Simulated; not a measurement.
# O3ZrCa, PBE: a self-consistent calculation at fixed positions

Program: an electronic-structure code (development build), plane waves with its own PAW datasets. The cell is strained, with displaced atoms. It was generated, and needn't be a real material.

## Input

Lengths are in Å, energies in eV and positions fractional. Keys for the starting density, mixing and convergence are left out.

```yaml
crystal:
  lattice:
    - [4.133828, -0.007141, -0.050429]
    - [-0.007141, 4.07257, -0.054334]
    - [-0.050429, -0.054334, 3.988425]
  atoms:
    - { symbol: O, position: [0.503622, 0.501856, 0.999551] }
    - { symbol: O, position: [0.004049, 0.493207, 0.498756] }
    - { symbol: O, position: [0.497723, 0.999733, 0.499982] }
    - { symbol: Zr, position: [0.49611, 0.501667, 0.498446] }
    - { symbol: Ca, position: [0.014379, 0.997501, 0.008089] }
kpoints:
  mp_grid: { grid: [4, 5, 5], shift: [0.0, 0.5, 0.0] }
magnetization:
  spin_polarized: false
scf:
  occupations: { method: fermi_dirac }
  lower_state_search: "off"
hamiltonian:
  pseudopotentials: { kind: paw }
  xc: pbe
basis:
  ecutwfc: 420
```

## Result

- Free energy: -7711.0032 eV per cell, -1542.2006 eV per atom (its zero depends on the PAW datasets)
- Energy extrapolated to zero smearing: -7711.0032 eV per cell
- Valence electrons: 40
- k-points at the start of the run: 51
- Spin: not polarised

Electrons near each atom are the smooth valence density's integral over a sphere (radii in Å: O 0.95, Zr 1.40, Ca 1.40). The spheres may overlap, only waves up to 11 Å⁻¹ are summed, and the values aren't ionic charges.

| Atom | Electrons |
|---|---|
| O 1 | 5.80 |
| O 2 | 5.74 |
| O 3 | 5.76 |
| Zr 4 | 10.85 |
| Ca 5 | 8.27 |

Long-wave Fourier components of the smooth valence density, as the integral over the cell of the density times exp(-iG·r), in electrons:

| h k l | d, Å | Re | Im |
|---|---|---|---|
| 1 0 0 | 4.133 | -6.27 | -0.92 |
| 0 1 0 | 4.071 | -6.19 | 0.03 |
| 0 0 1 | 3.986 | -6.13 | -0.45 |
| 1 -1 0 | 2.906 | 6.62 | -0.18 |
| 1 0 -1 | 2.906 | 6.63 | 0.20 |
| 1 1 0 | 2.895 | 6.60 | -0.63 |
| 0 1 -1 | 2.888 | 6.56 | 0.46 |
| 1 0 1 | 2.834 | 6.39 | -0.33 |
| 0 1 1 | 2.811 | 6.36 | 0.06 |
| 1 1 -1 | 2.384 | 11.5 | -0.17 |
| 1 -1 1 | 2.350 | 11.2 | -1.10 |
| 1 -1 -1 | 2.346 | 11.3 | -0.64 |
| 1 1 1 | 2.303 | 11.0 | -0.61 |
| 2 0 0 | 2.066 | 16.7 | -0.73 |

This state isn't known to be the ground state.
